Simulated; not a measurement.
# O12Ba4Mo2Mn2, PBE +U: a self-consistent calculation at fixed positions

Program: an electronic-structure code (development build), plane waves with its own PAW datasets. The cell matches entry 7222334 of the Crystallography Open Database, at 0.965 times its volume per atom.

## Input

Lengths are in Å, energies in eV and positions fractional. Keys for the starting density, mixing and convergence are left out.

```yaml
crystal:
  lattice:
    - [0.0, 4.04267984, 4.04267984]
    - [4.04267984, 0.0, 4.04267984]
    - [8.08535968, 8.08535968, 0.0]
  atoms:
    - { symbol: O, position: [0.736, 0.264, 0.132] }
    - { symbol: O, position: [0.736, 0.264, 0.632] }
    - { symbol: O, position: [0.264, 0.736, 0.132] }
    - { symbol: O, position: [0.264, 0.736, 0.632] }
    - { symbol: O, position: [0.264, 0.736, 0.368] }
    - { symbol: O, position: [0.264, 0.736, 0.868] }
    - { symbol: O, position: [0.736, 0.264, 0.368] }
    - { symbol: O, position: [0.736, 0.264, 0.868] }
    - { symbol: O, position: [0.264, 0.264, 0.368] }
    - { symbol: O, position: [0.264, 0.264, 0.868] }
    - { symbol: O, position: [0.736, 0.736, 0.132] }
    - { symbol: O, position: [0.736, 0.736, 0.632] }
    - { symbol: Ba, position: [0.25, 0.25, 0.125] }
    - { symbol: Ba, position: [0.25, 0.25, 0.625] }
    - { symbol: Ba, position: [0.75, 0.75, 0.375] }
    - { symbol: Ba, position: [0.75, 0.75, 0.875] }
    - { symbol: Mo, position: [0.5, 0.5, 0.25], spin: 2.0 }
    - { symbol: Mo, position: [0.5, 0.5, 0.75], spin: -2.0 }
    - { symbol: Mn, position: [0.0, 0.0, 0.0], spin: 4.5 }
    - { symbol: Mn, position: [0.0, 0.0, 0.5], spin: -4.5 }
kpoints:
  mp_grid: { grid: [4, 4, 2], shift: [0.0, 0.0, 0.0] }
magnetization:
  spin_polarized: true
scf:
  occupations: { method: fermi_dirac }
hamiltonian:
  pseudopotentials: { kind: paw }
  xc: pbe
  hubbard:
    projectors: all-electron-ortho-atomic
    sites: [{ species: Mn, l: d, u_eff: 4.93 }]
basis:
  ecutwfc: 420
```

## Result

- Free energy: -48332.2087 eV per cell, -2416.6104 eV per atom (its zero depends on the PAW datasets)
- Energy extrapolated to zero smearing: -48332.2085 eV per cell
- Valence electrons: 170
- k-points at the start of the run: 20 (the crystal's symmetry wasn't imposed)
- Spin: collinear
- Total spin moment of the cell: about 0.0 μB

Electrons near each atom are the smooth valence density's integral over a sphere (radii in Å: O 0.95, Ba 1.40, Mo 1.40, Mn 1.40). The spheres may overlap, only waves up to 11 Å⁻¹ are summed, and the values aren't ionic charges. The spin moments are the program's own, from other spheres that don't overlap.

| Atom | Electrons | Spin moment, μB |
|---|---|---|
| O 1 | 5.74 | 0.01 |
| O 2 | 5.74 | -0.01 |
| O 3 | 5.74 | 0.01 |
| O 4 | 5.74 | -0.01 |
| O 5 | 5.74 | -0.01 |
| O 6 | 5.74 | 0.01 |
| O 7 | 5.74 | -0.01 |
| O 8 | 5.74 | 0.01 |
| O 9 | 5.74 | -0.01 |
| O 10 | 5.74 | 0.01 |
| O 11 | 5.74 | 0.01 |
| O 12 | 5.74 | -0.01 |
| Ba 13 | 7.42 | 0.00 |
| Ba 14 | 7.42 | 0.00 |
| Ba 15 | 7.42 | 0.00 |
| Ba 16 | 7.42 | 0.00 |
| Mo 17 | 13.93 | 0.00 |
| Mo 18 | 13.93 | 0.00 |
| Mn 19 | 14.33 | 4.17 |
| Mn 20 | 14.33 | -4.17 |

Long-wave Fourier components of the smooth valence density, as its integral over the cell times exp(-iG·r), in electrons:

| h k l | d, Å | Re | Im |
|---|---|---|---|
| 0 0 2 | 4.668 | -1.51 | 0.00 |
| 0 1 0 | 4.668 | -1.51 | 0.00 |
| 1 0 0 | 4.668 | -1.51 | 0.00 |
| 1 1 2 | 4.668 | -1.51 | 0.00 |
| 0 1 2 | 4.043 | 42.7 | 0.00 |
| 1 0 2 | 4.043 | 42.7 | 0.00 |
| 1 1 0 | 4.043 | 42.7 | 0.00 |
| 0 1 -2 | 2.859 | 29.8 | 0.00 |
| 1 0 -2 | 2.859 | 29.8 | 0.00 |
| 1 1 4 | 2.859 | 29.8 | 0.00 |
| 1 2 2 | 2.859 | 29.8 | 0.00 |
| 1 -1 0 | 2.859 | 29.8 | 0.00 |
| 2 1 2 | 2.859 | 29.8 | 0.00 |
| 0 1 4 | 2.438 | 7.63 | 0.00 |

This state isn't known to be the ground state.
